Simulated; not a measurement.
# O2HgCs2, a composed functional: a self-consistent calculation at fixed positions

Program: an electronic-structure code (development build), plane waves with its own PAW datasets. The cell is strained, with displaced atoms. It was generated, and needn't be a real material.

## Input

Lengths are in Å, energies in eV and positions fractional. Keys for the starting density, mixing and convergence are left out.

```yaml
crystal:
  lattice:
    - [0.035103, 4.407669, 0.008645]
    - [4.53335, 0.035103, 0.091434]
    - [2.131731, 2.206968, -7.178951]
  atoms:
    - { symbol: O, position: [0.134164, 0.149491, 0.728326] }
    - { symbol: O, position: [0.847614, 0.864291, 0.271225] }
    - { symbol: Hg, position: [0.994849, 0.010111, 0.003606] }
    - { symbol: Cs, position: [0.356554, 0.334679, 0.324608] }
    - { symbol: Cs, position: [0.66246, 0.680845, 0.68659] }
kpoints:
  mp_grid: { grid: [4, 4, 3], shift: [0.0, 0.5, 0.5] }
magnetization:
  spin_polarized: false
scf:
  occupations: { method: fermi_dirac }
  lower_state_search: "off"
hamiltonian:
  pseudopotentials: { kind: paw }
  xc: { exchange: r2scan, correlation: pbe }
basis:
  ecutwfc: 500
```

## Result

- Free energy: -26334.5011 eV per cell, -5266.9002 eV per atom (its zero depends on the PAW datasets)
- Energy extrapolated to zero smearing: -26334.5011 eV per cell
- Valence electrons: 50
- k-points at the start of the run: 24
- Spin: not polarised

Electrons near each atom are the smooth valence density's integral over a sphere (radii in Å: O 0.95, Hg 1.40, Cs 1.40). The spheres may overlap, only waves up to 11 Å⁻¹ are summed, and the values aren't ionic charges.

| Atom | Electrons |
|---|---|
| O 1 | 5.61 |
| O 2 | 5.63 |
| Hg 3 | 18.90 |
| Cs 4 | 6.70 |
| Cs 5 | 6.70 |

Long-wave Fourier components of the smooth valence density, as the integral over the cell of the density times exp(-iG·r), in electrons:

| h k l | d, Å | Re | Im |
|---|---|---|---|
| 0 0 1 | 7.224 | 10.5 | -0.19 |
| 0 1 0 | 4.374 | 17.7 | -1.07 |
| 0 1 1 | 4.273 | 16.9 | -1.14 |
| 1 0 0 | 4.220 | 16.5 | 1.21 |
| 1 0 1 | 4.211 | 18.0 | 1.07 |
| 0 0 2 | 3.612 | -1.21 | -0.29 |
| 0 1 -1 | 3.370 | 12.5 | -0.29 |
| 1 0 -1 | 3.257 | 11.8 | 0.10 |
| 1 0 2 | 3.246 | 12.3 | -1.52 |
| 0 1 2 | 3.234 | 12.0 | -1.91 |
| 1 1 1 | 3.184 | 29.1 | -1.52 |
| 1 -1 0 | 3.135 | 28.6 | 2.11 |
| 1 1 0 | 2.948 | 7.59 | -0.12 |
| 1 -1 1 | 2.903 | 7.95 | 0.90 |

This state isn't known to be the ground state.
